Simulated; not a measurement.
# F12Bi2Ag, a composed functional: a self-consistent calculation at fixed positions

Program: an electronic-structure code (development build), plane waves with its own PAW datasets. The cell is strained, with displaced atoms. It was generated, and needn't be a real material.

## Input

Lengths are in Å, energies in eV and positions fractional. Keys for the starting density, mixing and convergence are left out.

```yaml
crystal:
  lattice:
    - [5.292495, 0.081371, 0.027396]
    - [2.463191, 5.130599, 0.016413]
    - [0.250288, 2.317465, 8.604998]
  atoms:
    - { symbol: F, position: [0.324595, 0.245146, 0.213994] }
    - { symbol: F, position: [0.659752, 0.768685, 0.779182] }
    - { symbol: F, position: [0.143419, 0.797196, 0.286696] }
    - { symbol: F, position: [0.864985, 0.223679, 0.696706] }
    - { symbol: F, position: [0.675813, 0.775271, 0.122086] }
    - { symbol: F, position: [0.321109, 0.245141, 0.874895] }
    - { symbol: F, position: [0.747331, 0.239698, 0.384424] }
    - { symbol: F, position: [0.226181, 0.74826, 0.640371] }
    - { symbol: Bi, position: [0.716039, 0.029508, 0.21542] }
    - { symbol: Bi, position: [0.288796, 0.981719, 0.775384] }
    - { symbol: F, position: [0.683873, 0.753845, 0.434697] }
    - { symbol: F, position: [0.318232, 0.230204, 0.557784] }
    - { symbol: F, position: [0.793511, 0.24729, 0.032658] }
    - { symbol: F, position: [0.23082, 0.750385, 0.95073] }
    - { symbol: Ag, position: [0.526441, 0.496706, 0.510536] }
kpoints:
  mp_grid: { grid: [4, 4, 2], shift: [0.5, 0.5, 0.5] }
magnetization:
  spin_polarized: false
scf:
  occupations: { method: fermi_dirac }
  lower_state_search: "off"
hamiltonian:
  pseudopotentials: { kind: paw }
  xc: { exchange: r2scan, correlation: pbesol }
basis:
  ecutwfc: 500
```

## Result

- Free energy: -42191.4404 eV per cell, -2812.7627 eV per atom (its zero depends on the PAW datasets)
- Energy extrapolated to zero smearing: -42191.3886 eV per cell
- Valence electrons: 133
- k-points at the start of the run: 16
- Spin: not polarised

Electrons near each atom are the smooth valence density's integral over a sphere (radii in Å: F 0.96, Bi 1.40, Ag 1.40). The spheres may overlap, only waves up to 11 Å⁻¹ are summed, and the values aren't ionic charges.

| Atom | Electrons |
|---|---|
| F 1 | 6.76 |
| F 2 | 6.85 |
| F 3 | 6.69 |
| F 4 | 6.73 |
| F 5 | 6.75 |
| F 6 | 6.71 |
| F 7 | 6.73 |
| F 8 | 6.72 |
| Bi 9 | 13.24 |
| Bi 10 | 13.52 |
| F 11 | 6.73 |
| F 12 | 6.70 |
| F 13 | 6.73 |
| F 14 | 6.77 |
| Ag 15 | 18.06 |

Long-wave Fourier components of the smooth valence density, as its integral over the cell times exp(-iG·r), in electrons:

| h k l | d, Å | Re | Im |
|---|---|---|---|
| 0 0 1 | 8.602 | -12.9 | 2.40 |
| 0 1 0 | 4.917 | 12.4 | -1.35 |
| 0 1 1 | 4.846 | 16.5 | -0.67 |
| 1 0 0 | 4.718 | -25.8 | 1.91 |
| 1 1 0 | 4.597 | 14.7 | -2.45 |
| 1 1 1 | 4.354 | 10.3 | 3.30 |
| 0 0 2 | 4.301 | -6.38 | -3.03 |
| 1 0 -1 | 4.295 | -10.5 | -2.35 |
| 1 0 1 | 3.995 | 35.4 | -4.09 |
| 0 1 -1 | 3.858 | 19.1 | 2.76 |
| 1 1 -1 | 3.809 | -37.2 | 1.42 |
| 0 1 2 | 3.758 | -36.0 | -2.53 |
| 1 1 2 | 3.426 | 20.2 | -3.23 |
| 1 0 -2 | 3.324 | -16.4 | 5.38 |

This state isn't known to be the ground state.
